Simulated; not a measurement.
# Tl4Se4, PBE: a self-consistent calculation at fixed positions

Program: an electronic-structure code (development build), plane waves with its own PAW datasets. The cell is disordered. It was generated, and needn't be a real material.

## Input

Lengths are in Å, energies in eV and positions fractional. Keys for the starting density, mixing and convergence are left out.

```yaml
crystal:
  lattice:
    - [6.182485, 1.220501, -0.071742]
    - [-0.731964, 6.468852, -0.345363]
    - [-0.650804, -0.512647, 5.774232]
  atoms:
    - { symbol: Tl, position: [0.115974, 0.907985, 0.991492] }
    - { symbol: Tl, position: [0.617534, 0.790368, 0.910664] }
    - { symbol: Tl, position: [0.305426, 0.424506, 0.200708] }
    - { symbol: Tl, position: [0.780971, 0.299999, 0.850266] }
    - { symbol: Se, position: [0.478397, 0.852438, 0.399223] }
    - { symbol: Se, position: [0.306079, 0.199632, 0.700452] }
    - { symbol: Se, position: [0.933617, 0.709708, 0.395794] }
    - { symbol: Se, position: [0.922204, 0.23101, 0.361032] }
kpoints:
  mp_grid: { grid: [3, 3, 3], shift: [0.0, 0.0, 0.0] }
magnetization:
  spin_polarized: false
scf:
  occupations: { method: fermi_dirac }
  lower_state_search: "off"
hamiltonian:
  pseudopotentials: { kind: paw }
  xc: pbe
basis:
  ecutwfc: 420
```

## Result

- Free energy: -67652.7725 eV per cell, -8456.5966 eV per atom (its zero depends on the PAW datasets)
- Energy extrapolated to zero smearing: -67652.6885 eV per cell
- Valence electrons: 116
- k-points at the start of the run: 14
- Spin: not polarised

Electrons near each atom are the smooth valence density's integral over a sphere (radii in Å: Tl 1.40, Se 1.40). The spheres may overlap, only waves up to 11 Å⁻¹ are summed, and the values aren't ionic charges.

| Atom | Electrons |
|---|---|
| Tl 1 | 11.24 |
| Tl 2 | 11.21 |
| Tl 3 | 11.19 |
| Tl 4 | 11.19 |
| Se 5 | 14.74 |
| Se 6 | 14.76 |
| Se 7 | 14.70 |
| Se 8 | 14.74 |

Long-wave Fourier components of the smooth valence density, as its integral over the cell times exp(-iG·r), in electrons:

| h k l | d, Å | Re | Im |
|---|---|---|---|
| 0 1 0 | 6.452 | 10.1 | -1.35 |
| 1 0 0 | 6.228 | 5.16 | -2.34 |
| 0 0 1 | 5.738 | -7.15 | -9.76 |
| 1 1 0 | 4.637 | -11.9 | -13.5 |
| 0 1 -1 | 4.561 | -14.4 | -7.54 |
| 1 0 -1 | 4.520 | -3.70 | 10.6 |
| 1 -1 0 | 4.340 | 2.83 | 4.88 |
| 0 1 1 | 4.058 | 13.0 | 6.68 |
| 1 1 -1 | 3.974 | 11.5 | 7.62 |
| 1 0 1 | 3.973 | -3.43 | -12.4 |
| 1 -1 -1 | 3.479 | -8.50 | -9.11 |
| 1 -1 1 | 3.443 | 23.3 | 3.05 |
| 1 1 1 | 3.326 | 19.6 | -2.76 |
| 0 2 0 | 3.226 | -38.5 | 16.8 |

This state isn't known to be the ground state.
